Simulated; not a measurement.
# S2HoPr, LDA with spin-orbit coupling: a self-consistent calculation at fixed positions

Program: an electronic-structure code (development build), plane waves with its own PAW datasets. The cell is a known structure type with other elements put in, at an estimated volume, with no exact symmetry. It was generated, and needn't be a real material.

## Input

Lengths are in Å, energies in eV and positions fractional. Keys for the starting density, mixing and convergence are left out.

```yaml
crystal:
  lattice:
    - [3.990924, -0.061972, 0.013878]
    - [-1.98969, 1.198148, 7.162831]
    - [2.049131, -3.52435, 0.005564]
  atoms:
    - { symbol: S, position: [0.277016, 0.778753, 0.222021] }
    - { symbol: S, position: [0.738194, 0.180806, 0.682393] }
    - { symbol: Ho, position: [0.97754, 0.986517, 0.017698], spin: 2.99, spin_axis: [0.0, 0.0, 1.0] }
    - { symbol: Pr, position: [0.481058, 0.520403, 0.548549], spin: 1.5, spin_axis: [0.86603, 0.0, -0.5] }
kpoints:
  mp_grid: { grid: [5, 3, 5], shift: [0.5, 0.5, 0.0] }
magnetization:
  noncollinear: true
  spin_orbit: true
scf:
  occupations: { method: gaussian, width: 0.2675 }
hamiltonian:
  pseudopotentials: { kind: paw_fr }
  xc: lda
basis:
  ecutwfc: 420
```

## Result

The moments were held by a constraint that the input above leaves out: spin_locking {"lock_directions": true}.

- Free energy: -19617.3121 eV per cell, -4904.3280 eV per atom (its zero depends on the PAW datasets)
- Energy extrapolated to zero smearing: -19616.9997 eV per cell
- Valence electrons: 46
- k-points at the start of the run: 75
- Spin: spinor wavefunctions
- Total spin moment of the cell: about (2.3, 0.0, 2.0) μB

Electrons near each atom are the smooth valence density's integral over a sphere (radii in Å: S 1.32, Ho 1.40, Pr 1.40). The spheres may overlap, only waves up to 11 Å⁻¹ are summed, and the values aren't ionic charges. The spin moments are the program's own, under a smooth weight round each atom that overlaps its neighbours', so an atom can show some of a neighbour's spin and they needn't add up to the total.

| Atom | Electrons | Spin moment (x, y, z), μB |
|---|---|---|
| S 1 | 5.43 | 0.01, 0.00, 0.00 |
| S 2 | 5.36 | 0.00, 0.00, 0.01 |
| Ho 3 | 19.02 | 0.00, 0.00, 3.25 |
| Pr 4 | 10.42 | 1.84, 0.00, -1.07 |

Long-wave Fourier components of the smooth valence density, as its integral over the cell times exp(-iG·r), in electrons:

| h k l | d, Å | Re | Im |
|---|---|---|---|
| 0 1 0 | 7.169 | 11.3 | 3.41 |
| 0 2 0 | 3.585 | 16.2 | -0.73 |
| 1 -1 1 | 3.462 | 7.65 | -0.50 |
| 0 0 1 | 3.446 | 7.49 | 0.16 |
| 1 0 0 | 3.380 | 7.16 | 1.34 |
| 1 0 1 | 3.343 | 15.0 | -2.33 |
| 0 1 -1 | 3.322 | 14.5 | 5.06 |
| 1 -1 0 | 3.252 | 14.5 | 3.40 |
| 1 -2 1 | 2.933 | 23.4 | -1.48 |
| 0 1 1 | 2.927 | 22.4 | -0.71 |
| 1 1 0 | 2.893 | 22.7 | 3.27 |
| 1 1 1 | 2.727 | 5.73 | 2.10 |
| 0 2 -1 | 2.712 | 5.14 | 3.36 |
| 1 -2 0 | 2.668 | 6.13 | -1.49 |

An open f shell has many self-consistent states, and a run often ends in a higher one.
